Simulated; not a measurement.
# Hg2I4, B3LYP: a self-consistent calculation at fixed positions

Program: an electronic-structure code (development build), plane waves with its own PAW datasets. The cell matches entry 1010643 of the Crystallography Open Database, at 1.014 times its volume per atom.

## Input

Lengths are in Å, energies in eV and positions fractional. Keys for the starting density, mixing and convergence are left out.

```yaml
crystal:
  lattice:
    - [4.3772262, 0.0, 0.0]
    - [0.0, 4.3772262, 0.0]
    - [0.0, 0.0, 12.41737796]
  atoms:
    - { symbol: Hg, position: [0.0, 0.0, 0.0] }
    - { symbol: Hg, position: [0.5, 0.5, 0.5] }
    - { symbol: I, position: [0.0, 0.5, 0.136] }
    - { symbol: I, position: [0.0, 0.5, 0.636] }
    - { symbol: I, position: [0.5, 0.0, 0.364] }
    - { symbol: I, position: [0.5, 0.0, 0.864] }
kpoints:
  mp_grid: { grid: [3, 3, 1], shift: [0, 0, 0] }
magnetization:
  spin_polarized: false
scf:
  occupations: { method: fermi_dirac }
hamiltonian:
  pseudopotentials: { kind: paw }
  xc: b3lyp
basis:
  ecutwfc: 420
```

## Result

The hybrid ran on the mesh above. Its free energy and density were then corrected to a 4×4×2 mesh, by adding the change that a BLYP run showed between the two meshes.

- Free energy: -57772.2666 eV per cell, -9628.7111 eV per atom (its zero depends on the PAW datasets)
- Valence electrons: 108
- k-points at the start of the run: 3
- Spin: not polarised

Electrons near each atom are the smooth valence density's integral over a sphere (radii in Å: Hg 1.40, I 1.40). The spheres may overlap, only waves up to 11 Å⁻¹ are summed, and the values aren't ionic charges.

| Atom | Electrons |
|---|---|
| Hg 1 | 18.61 |
| Hg 2 | 18.61 |
| I 3 | 15.11 |
| I 4 | 15.11 |
| I 5 | 15.11 |
| I 6 | 15.11 |

Long-wave Fourier components of the smooth valence density, as its integral over the cell times exp(-iG·r), in electrons:

| h k l | d, Å | Re | Im |
|---|---|---|---|
| 0 0 2 | 6.209 | 27.1 | 0.00 |
| 0 1 1 | 4.128 | 30.4 | 0.00 |
| 0 1 -1 | 4.128 | 30.4 | 0.00 |
| 1 0 1 | 4.128 | 30.4 | 0.00 |
| 1 0 -1 | 4.128 | 30.4 | 0.00 |
| 0 1 2 | 3.578 | 0.00 | 45.9 |
| 0 1 -2 | 3.578 | 0.00 | -45.9 |
| 1 0 2 | 3.578 | 0.00 | -45.9 |
| 1 0 -2 | 3.578 | 0.00 | 45.9 |
| 0 0 4 | 3.104 | -14.5 | 0.00 |
| 1 1 0 | 3.095 | -15.8 | 0.00 |
| 1 -1 0 | 3.095 | -15.8 | 0.00 |
| 0 1 3 | 3.007 | 25.2 | 0.00 |
| 0 1 -3 | 3.007 | 25.2 | 0.00 |

This state isn't known to be the ground state.
